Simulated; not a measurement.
# CsPd2S2, r2SCAN: a self-consistent calculation at fixed positions

Program: an electronic-structure code (development build), plane waves with its own PAW datasets. The cell is a known structure type with other elements put in, then strained and with its atoms displaced. It was generated, and needn't be a real material.

## Input

Lengths are in Å, energies in eV and positions fractional. Keys for the starting density, mixing and convergence are left out.

```yaml
crystal:
  lattice:
    - [4.428889, 0.016489, -0.074139]
    - [-2.200164, 3.935142, 0.055445]
    - [-0.121604, 0.034802, 7.162006]
  atoms:
    - { symbol: Cs, position: [0.025861, 0.013698, 0.008735] }
    - { symbol: Pd, position: [0.346993, 0.673875, 0.627017] }
    - { symbol: Pd, position: [0.649791, 0.321062, 0.369705] }
    - { symbol: S, position: [0.317007, 0.650649, 0.255797] }
    - { symbol: S, position: [0.664554, 0.327867, 0.748988] }
kpoints:
  mp_grid: { grid: [5, 5, 3], shift: [0.0, 0.5, 0.0] }
magnetization:
  spin_polarized: false
scf:
  occupations: { method: cold, width: 0.016 }
  lower_state_search: "off"
hamiltonian:
  pseudopotentials: { kind: paw }
  xc: r2scan
basis:
  ecutwfc: 500
```

## Result

- Free energy: -21469.3236 eV per cell, -4293.8647 eV per atom (its zero depends on the PAW datasets)
- Energy extrapolated to zero smearing: -21469.3236 eV per cell
- Valence electrons: 57
- k-points at the start of the run: 38
- Spin: not polarised

Electrons near each atom are the smooth valence density's integral over a sphere (radii in Å: Cs 1.40, Pd 1.40, S 1.32). The spheres may overlap, only waves up to 11 Å⁻¹ are summed, and the values aren't ionic charges.

| Atom | Electrons |
|---|---|
| Cs 1 | 6.77 |
| Pd 2 | 16.94 |
| Pd 3 | 16.95 |
| S 4 | 5.18 |
| S 5 | 5.14 |

Long-wave Fourier components of the smooth valence density, as its integral over the cell times exp(-iG·r), in electrons:

| h k l | d, Å | Re | Im |
|---|---|---|---|
| 0 0 1 | 7.159 | -15.8 | -0.62 |
| 0 1 0 | 3.943 | -11.6 | -0.85 |
| 1 0 0 | 3.873 | -14.8 | -1.08 |
| 1 -1 0 | 3.848 | -12.0 | -0.24 |
| 0 0 2 | 3.579 | -3.89 | -0.27 |
| 0 1 1 | 3.468 | 0.62 | -0.48 |
| 1 0 -1 | 3.442 | 4.68 | 0.00 |
| 0 1 -1 | 3.440 | 22.9 | -0.43 |
| 1 -1 -1 | 3.438 | 23.0 | -0.51 |
| 1 0 1 | 3.372 | 23.2 | -0.51 |
| 1 -1 1 | 3.342 | 1.01 | -0.64 |
| 1 -1 -2 | 2.667 | -13.7 | 0.60 |
| 0 1 2 | 2.663 | 23.4 | 0.35 |
| 1 0 -2 | 2.662 | 21.6 | -0.14 |

This state isn't known to be the ground state.
